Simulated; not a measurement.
# LaZn5, PBE: a self-consistent calculation at fixed positions

Program: an electronic-structure code (development build), plane waves with its own PAW datasets. The cell is strained, with displaced atoms. It was generated, and needn't be a real material.

## Input

Lengths are in Å, energies in eV and positions fractional. Keys for the starting density, mixing and convergence are left out.

```yaml
crystal:
  lattice:
    - [5.615981, 0.215981, -0.081772]
    - [-2.620946, 4.631717, 0.064687]
    - [-0.063698, 0.021409, 4.22162]
  atoms:
    - { symbol: La, position: [0.996078, 0.999616, 0.015131] }
    - { symbol: Zn, position: [0.33805, 0.668179, 0.996674] }
    - { symbol: Zn, position: [0.663646, 0.323919, 0.992168] }
    - { symbol: Zn, position: [0.477069, 0.983545, 0.512864] }
    - { symbol: Zn, position: [0.502728, 0.505916, 0.505691] }
    - { symbol: Zn, position: [0.99043, 0.497835, 0.51408] }
kpoints:
  mp_grid: { grid: [4, 4, 4], shift: [0.0, 0.5, 0.5] }
magnetization:
  spin_polarized: false
scf:
  occupations: { method: fermi_dirac }
  lower_state_search: "off"
hamiltonian:
  pseudopotentials: { kind: paw }
  xc: pbe
basis:
  ecutwfc: 420
```

## Result

- Free energy: -22847.0156 eV per cell, -3807.8359 eV per atom (its zero depends on the PAW datasets)
- Energy extrapolated to zero smearing: -22846.9686 eV per cell
- Valence electrons: 71
- k-points at the start of the run: 32
- Spin: not polarised

Electrons near each atom are the smooth valence density's integral over a sphere (radii in Å: La 1.40, Zn 1.40). The spheres may overlap, only waves up to 11 Å⁻¹ are summed, and the values aren't ionic charges.

| Atom | Electrons |
|---|---|
| La 1 | 8.16 |
| Zn 2 | 11.38 |
| Zn 3 | 11.36 |
| Zn 4 | 11.36 |
| Zn 5 | 11.34 |
| Zn 6 | 11.26 |

Long-wave Fourier components of the smooth valence density, as its integral over the cell times exp(-iG·r), in electrons:

| h k l | d, Å | Re | Im |
|---|---|---|---|
| 1 0 0 | 4.993 | -13.8 | -0.45 |
| 0 1 0 | 4.729 | -12.9 | 1.08 |
| 1 -1 0 | 4.662 | -13.6 | -0.22 |
| 0 0 1 | 4.220 | -3.58 | 2.12 |
| 1 0 -1 | 3.257 | 4.22 | 1.73 |
| 1 0 1 | 3.191 | 3.77 | -0.24 |
| 1 -1 -1 | 3.178 | 3.82 | 2.85 |
| 0 1 1 | 3.167 | 4.99 | -2.36 |
| 0 1 -1 | 3.130 | 4.60 | -0.23 |
| 1 -1 1 | 3.082 | 4.13 | -0.91 |
| 1 1 0 | 2.844 | 11.9 | -2.65 |
| 2 -1 0 | 2.801 | 11.4 | 0.17 |
| 1 -2 0 | 2.660 | 10.9 | -0.51 |
| 2 0 0 | 2.497 | 18.0 | 2.99 |

This state isn't known to be the ground state.
